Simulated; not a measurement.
# Pt3PdNa2, r2SCAN0: a self-consistent calculation at fixed positions

Program: an electronic-structure code (development build), plane waves with its own PAW datasets. The cell is a crystal's, with a point defect. It was generated, and needn't be a real material.

## Input

Lengths are in Å, energies in eV and positions fractional. Keys for the starting density, mixing and convergence are left out.

```yaml
crystal:
  lattice:
    - [0.125539, 3.871123, 3.804941]
    - [3.732288, 0.137456, 3.793024]
    - [3.875245, 4.002164, -0.005502]
  atoms:
    - { symbol: Pt, position: [0.500502, 0.493373, 0.479414] }
    - { symbol: Pt, position: [0.056772, 0.426532, 0.491243] }
    - { symbol: Pd, position: [0.489479, 0.470016, 0.9963] }
    - { symbol: Pt, position: [0.517012, 0.016367, 0.493037] }
    - { symbol: Na, position: [0.131277, 0.105389, 0.140938] }
    - { symbol: Na, position: [0.874607, 0.878835, 0.849558] }
kpoints:
  mp_grid: { grid: [3, 3, 2], shift: [0, 0, 0] }
magnetization:
  spin_polarized: false
scf:
  occupations: { method: fermi_dirac }
hamiltonian:
  pseudopotentials: { kind: paw }
  xc: r2scan0
basis:
  ecutwfc: 500
```

## Result

The hybrid ran on the mesh above. Its free energy and density were then corrected to a 4×4×4 mesh, by adding the change that an r2SCAN run showed between the two meshes.

- Free energy: -47561.2124 eV per cell, -7926.8687 eV per atom (its zero depends on the PAW datasets)
- Valence electrons: 90
- k-points at the start of the run: 10
- Spin: not polarised

Electrons near each atom are the smooth valence density's integral over a sphere (radii in Å: Pt 1.40, Pd 1.40, Na 1.40). The spheres may overlap, only waves up to 11 Å⁻¹ are summed, and the values aren't ionic charges.

| Atom | Electrons |
|---|---|
| Pt 1 | 17.08 |
| Pt 2 | 17.27 |
| Pd 3 | 17.38 |
| Pt 4 | 17.29 |
| Na 5 | 8.35 |
| Na 6 | 8.33 |

Long-wave Fourier components of the smooth valence density, as its integral over the cell times exp(-iG·r), in electrons:

| h k l | d, Å | Re | Im |
|---|---|---|---|
| 0 0 1 | 4.497 | -18.6 | -2.64 |
| 1 1 1 | 4.488 | 16.6 | 0.86 |
| 1 0 0 | 4.295 | -18.7 | -4.49 |
| 0 1 0 | 4.277 | -15.3 | -10.3 |
| 1 0 1 | 3.861 | -2.25 | 3.50 |
| 1 1 0 | 3.802 | 1.35 | 5.32 |
| 0 1 1 | 3.734 | -2.96 | 6.44 |
| 1 1 2 | 2.784 | -12.1 | 4.17 |
| 2 1 1 | 2.711 | -12.8 | -1.88 |
| 0 1 -1 | 2.706 | 10.9 | 2.99 |
| 1 0 -1 | 2.670 | 12.2 | 0.17 |
| 1 2 1 | 2.658 | -11.0 | -12.3 |
| 1 -1 0 | 2.594 | 16.0 | 4.35 |
| 2 1 2 | 2.365 | -23.1 | -6.81 |

This state isn't known to be the ground state.
